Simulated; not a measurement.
# Pd2Li2F6, r2SCAN: a self-consistent calculation at fixed positions

Program: an electronic-structure code (development build), plane waves with its own PAW datasets. The cell is a known structure type with other elements put in, at an estimated volume. It was generated, and needn't be a real material.

## Input

Lengths are in Å, energies in eV and positions fractional. Keys for the starting density, mixing and convergence are left out.

```yaml
crystal:
  lattice:
    - [2.67015411, 4.62483889, 0.0]
    - [-2.67015411, 4.62483889, 0.0]
    - [0.0, 0.0, 4.47452082]
  atoms:
    - { symbol: Pd, position: [0.0, 0.0, 0.0] }
    - { symbol: Pd, position: [0.0, 0.0, 0.5] }
    - { symbol: Li, position: [0.3333, 0.3334, 0.75] }
    - { symbol: Li, position: [0.6666, 0.6667, 0.25] }
    - { symbol: F, position: [0.8569, 0.8569, 0.25] }
    - { symbol: F, position: [0.1431, 0.7138, 0.75] }
    - { symbol: F, position: [0.2862, 0.8569, 0.25] }
    - { symbol: F, position: [0.1431, 0.1431, 0.75] }
    - { symbol: F, position: [0.8569, 0.2862, 0.25] }
    - { symbol: F, position: [0.7138, 0.1431, 0.75] }
kpoints:
  mp_grid: { grid: [4, 4, 4], shift: [0.0, 0.0, 0.5] }
magnetization:
  spin_polarized: false
scf:
  occupations: { method: fermi_dirac }
  lower_state_search: "off"
hamiltonian:
  pseudopotentials: { kind: paw }
  xc: r2scan
basis:
  ecutwfc: 500
```

## Result

- Free energy: -19214.4710 eV per cell, -1921.4471 eV per atom (its zero depends on the PAW datasets)
- Energy extrapolated to zero smearing: -19214.3257 eV per cell
- Valence electrons: 84
- k-points at the start of the run: 14
- Spin: not polarised

Electrons near each atom are the smooth valence density's integral over a sphere (radii in Å: Pd 1.40, Li 1.40, F 0.96). The spheres may overlap, only waves up to 11 Å⁻¹ are summed, and the values aren't ionic charges.

| Atom | Electrons |
|---|---|
| Pd 1 | 21.69 |
| Pd 2 | 21.69 |
| Li 3 | 4.45 |
| Li 4 | 4.45 |
| F 5 | 7.15 |
| F 6 | 7.15 |
| F 7 | 7.15 |
| F 8 | 7.15 |
| F 9 | 7.15 |
| F 10 | 7.15 |

Long-wave Fourier components of the smooth valence density, as its integral over the cell times exp(-iG·r), in electrons:

| h k l | d, Å | Re | Im |
|---|---|---|---|
| 0 1 0 | 4.625 | 39.8 | 0.00 |
| 1 0 0 | 4.625 | 39.8 | 0.00 |
| 1 1 0 | 4.625 | 39.8 | 0.00 |
| 0 1 1 | 3.216 | 10.1 | 0.00 |
| 0 1 -1 | 3.216 | -10.1 | 0.00 |
| 1 0 1 | 3.216 | 10.1 | 0.00 |
| 1 0 -1 | 3.216 | -10.1 | 0.00 |
| 1 1 1 | 3.216 | -10.1 | 0.00 |
| 1 1 -1 | 3.216 | 10.1 | 0.00 |
| 1 -1 0 | 2.670 | 16.2 | 0.00 |
| 1 2 0 | 2.670 | 16.2 | 0.00 |
| 2 1 0 | 2.670 | 16.2 | 0.00 |
| 0 2 0 | 2.312 | 4.14 | 0.00 |
| 2 0 0 | 2.312 | 4.14 | 0.00 |

This state isn't known to be the ground state.
